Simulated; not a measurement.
# BaMg2Li2Si2, LDA: a self-consistent calculation at fixed positions

Program: an electronic-structure code (development build), plane waves with its own PAW datasets. The cell matches entry 8101152 of the Crystallography Open Database, at 0.993 times its volume per atom.

## Input

Lengths are in Å, energies in eV and positions fractional. Keys for the starting density, mixing and convergence are left out.

```yaml
crystal:
  lattice:
    - [2.28347045, 1.31835753, 8.66302202]
    - [-2.28347045, 1.31835753, 8.66302202]
    - [0.0, -2.63672503, 8.66302202]
  atoms:
    - { symbol: Ba, position: [0.0, 0.0, 0.0] }
    - { symbol: Mg, position: [0.86439, 0.86439, 0.86439] }
    - { symbol: Mg, position: [0.13561, 0.13561, 0.13561] }
    - { symbol: Li, position: [0.42941, 0.42941, 0.42941] }
    - { symbol: Li, position: [0.57059, 0.57059, 0.57059] }
    - { symbol: Si, position: [0.7579, 0.7579, 0.7579] }
    - { symbol: Si, position: [0.2421, 0.2421, 0.2421] }
kpoints:
  mp_grid: { grid: [5, 5, 5], shift: [0.5, 0.5, 0.5] }
magnetization:
  spin_polarized: false
scf:
  occupations: { method: gaussian, width: 0.0629 }
  lower_state_search: "off"
hamiltonian:
  pseudopotentials: { kind: paw }
  xc: lda
basis:
  ecutwfc: 420
```

## Result

- Free energy: -11205.7397 eV per cell, -1600.8200 eV per atom (its zero depends on the PAW datasets)
- Energy extrapolated to zero smearing: -11205.7374 eV per cell
- Valence electrons: 44
- k-points at the start of the run: 19
- Spin: not polarised

Electrons near each atom are the smooth valence density's integral over a sphere (radii in Å: Ba 1.40, Mg 1.40, Li 1.40, Si 1.40). The spheres may overlap, only waves up to 11 Å⁻¹ are summed, and the values aren't ionic charges.

| Atom | Electrons |
|---|---|
| Ba 1 | 7.35 |
| Mg 2 | 8.98 |
| Mg 3 | 8.98 |
| Li 4 | 2.80 |
| Li 5 | 2.80 |
| Si 6 | 3.19 |
| Si 7 | 3.19 |

Long-wave Fourier components of the smooth valence density, as its integral over the cell times exp(-iG·r), in electrons:

| h k l | d, Å | Re | Im |
|---|---|---|---|
| 1 1 1 | 8.663 | -9.54 | 0.00 |
| 2 2 2 | 4.332 | 3.47 | 0.00 |
| 0 0 1 | 3.910 | 11.8 | 0.00 |
| 0 1 0 | 3.910 | 11.8 | 0.00 |
| 1 0 0 | 3.910 | 11.8 | 0.00 |
| 1 1 0 | 3.784 | 1.63 | 0.00 |
| 0 1 1 | 3.784 | 1.63 | 0.00 |
| 1 0 1 | 3.784 | 1.63 | 0.00 |
| 1 1 2 | 3.378 | -8.03 | 0.00 |
| 1 2 1 | 3.378 | -8.03 | 0.00 |
| 2 1 1 | 3.378 | -8.03 | 0.00 |
| 1 2 2 | 3.147 | 0.31 | 0.00 |
| 2 1 2 | 3.147 | 0.31 | 0.00 |
| 2 2 1 | 3.147 | 0.31 | 0.00 |

This state isn't known to be the ground state.
